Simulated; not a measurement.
# ClMn3, LDA: a self-consistent calculation at fixed positions

Program: an electronic-structure code (development build), plane waves with its own PAW datasets. The cell is a known structure type with other elements put in, at an estimated volume. It was generated, and needn't be a real material.

## Input

Lengths are in Å, energies in eV and positions fractional. Keys for the starting density, mixing and convergence are left out.

```yaml
crystal:
  lattice:
    - [3.929875, 0.0, 0.0]
    - [0.0, 3.929875, 0.0]
    - [0.0, 0.0, 3.929875]
  atoms:
    - { symbol: Cl, position: [0.0, 0.0, 0.0] }
    - { symbol: Mn, position: [0.0, 0.5, 0.5], spin: 2.66, spin_axis: [0.0, 0.0, 1.0] }
    - { symbol: Mn, position: [0.5, 0.0, 0.5], spin: 2.66, spin_axis: [0.98142, 0.0, 0.19186] }
    - { symbol: Mn, position: [0.5, 0.5, 0.0], spin: 2.66, spin_axis: [0.37659, 0.0, -0.92638] }
kpoints:
  mp_grid: { grid: [5, 5, 5], shift: [0.0, 0.0, 0.0] }
magnetization:
  noncollinear: true
  spin_orbit: false
scf:
  occupations: { method: methfessel_paxton, width: 0.0625 }
hamiltonian:
  pseudopotentials: { kind: paw }
  xc: lda
basis:
  ecutwfc: 420
```

## Result

The moments were held by a constraint that the input above leaves out: spin_locking {"lock_directions": true}.

- Free energy: -12564.0307 eV per cell, -3141.0077 eV per atom (its zero depends on the PAW datasets)
- Energy extrapolated to zero smearing: -12564.0307 eV per cell
- Valence electrons: 52
- k-points at the start of the run: 27
- Spin: spinor wavefunctions
- Total spin moment of the cell: about (4.8, 0.0, 0.9) μB

Electrons near each atom are the smooth valence density's integral over a sphere (radii in Å: Cl 1.28, Mn 1.40). The spheres may overlap, only waves up to 11 Å⁻¹ are summed, and the values aren't ionic charges. The spin moments are the program's own, under a smooth weight round each atom that overlaps its neighbours', so an atom can show some of a neighbour's spin and they needn't add up to the total.

| Atom | Electrons | Spin moment (x, y, z), μB |
|---|---|---|
| Cl 1 | 6.22 | 0.13, 0.00, 0.03 |
| Mn 2 | 14.24 | 0.03, 0.00, 3.19 |
| Mn 3 | 14.27 | 2.98, 0.00, 0.58 |
| Mn 4 | 14.24 | 1.23, 0.00, -2.94 |

Long-wave Fourier components of the smooth valence density, as its integral over the cell times exp(-iG·r), in electrons:

| h k l | d, Å | Re | Im |
|---|---|---|---|
| 0 0 1 | 3.930 | -7.46 | 0.00 |
| 0 1 0 | 3.930 | -7.40 | 0.00 |
| 1 0 0 | 3.930 | -7.46 | 0.00 |
| 0 1 1 | 2.779 | -6.74 | 0.00 |
| 0 1 -1 | 2.779 | -6.74 | 0.00 |
| 1 0 1 | 2.779 | -6.72 | 0.00 |
| 1 0 -1 | 2.779 | -6.72 | 0.00 |
| 1 1 0 | 2.779 | -6.74 | 0.00 |
| 1 -1 0 | 2.779 | -6.74 | 0.00 |
| 1 1 1 | 2.269 | 27.4 | 0.00 |
| 1 1 -1 | 2.269 | 27.4 | 0.00 |
| 1 -1 1 | 2.269 | 27.4 | 0.00 |
| 1 -1 -1 | 2.269 | 27.4 | 0.00 |
| 0 0 2 | 1.965 | 23.4 | 0.00 |
